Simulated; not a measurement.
# SGe2Al2, a composed functional: a self-consistent calculation at fixed positions

Program: an electronic-structure code (development build), plane waves with its own PAW datasets. The cell is a known structure type with other elements put in, at an estimated volume. It was generated, and needn't be a real material.

## Input

Lengths are in Å, energies in eV and positions fractional. Keys for the starting density, mixing and convergence are left out.

```yaml
crystal:
  lattice:
    - [2.091061, 3.621821, 0.0]
    - [-2.091061, 3.621821, 0.0]
    - [0.0, 0.0, 7.06044]
  atoms:
    - { symbol: S, position: [0.0, 0.0, 0.0] }
    - { symbol: Ge, position: [0.3333, 0.3334, 0.74154] }
    - { symbol: Ge, position: [0.6667, 0.6666, 0.25846] }
    - { symbol: Al, position: [0.3333, 0.3334, 0.368] }
    - { symbol: Al, position: [0.6667, 0.6666, 0.632] }
kpoints:
  mp_grid: { grid: [5, 5, 3], shift: [0.0, 0.0, 0.5] }
magnetization:
  spin_polarized: false
scf:
  occupations: { method: gaussian, width: 0.0227 }
  lower_state_search: "off"
hamiltonian:
  pseudopotentials: { kind: paw }
  xc: { exchange: r2scan, correlation: pbesol }
basis:
  ecutwfc: 500
```

## Result

- Free energy: -10608.1243 eV per cell, -2121.6249 eV per atom (its zero depends on the PAW datasets)
- Energy extrapolated to zero smearing: -10608.1234 eV per cell
- Valence electrons: 40
- k-points at the start of the run: 24
- Spin: not polarised

Electrons near each atom are the smooth valence density's integral over a sphere (radii in Å: S 1.32, Ge 1.40, Al 1.40). The spheres may overlap, only waves up to 11 Å⁻¹ are summed, and the values aren't ionic charges.

| Atom | Electrons |
|---|---|
| S 1 | 5.02 |
| Ge 2 | 12.95 |
| Ge 3 | 12.95 |
| Al 4 | 2.13 |
| Al 5 | 2.13 |

Long-wave Fourier components of the smooth valence density, as its integral over the cell times exp(-iG·r), in electrons:

| h k l | d, Å | Re | Im |
|---|---|---|---|
| 0 0 1 | 7.060 | 0.86 | 0.00 |
| 0 1 0 | 3.622 | -8.15 | 0.00 |
| 1 0 0 | 3.622 | -8.14 | 0.00 |
| 1 1 0 | 3.622 | -8.14 | 0.00 |
| 0 0 2 | 3.530 | -17.8 | 0.00 |
| 0 1 1 | 3.223 | 20.6 | 0.00 |
| 0 1 -1 | 3.223 | -12.7 | 0.00 |
| 1 0 1 | 3.223 | 20.6 | 0.00 |
| 1 0 -1 | 3.223 | -12.7 | 0.00 |
| 1 1 1 | 3.223 | -12.7 | 0.00 |
| 1 1 -1 | 3.223 | 20.6 | 0.00 |
| 0 1 2 | 2.528 | 8.91 | 0.00 |
| 0 1 -2 | 2.528 | 11.9 | 0.00 |
| 1 0 2 | 2.528 | 8.90 | 0.00 |

This state isn't known to be the ground state.
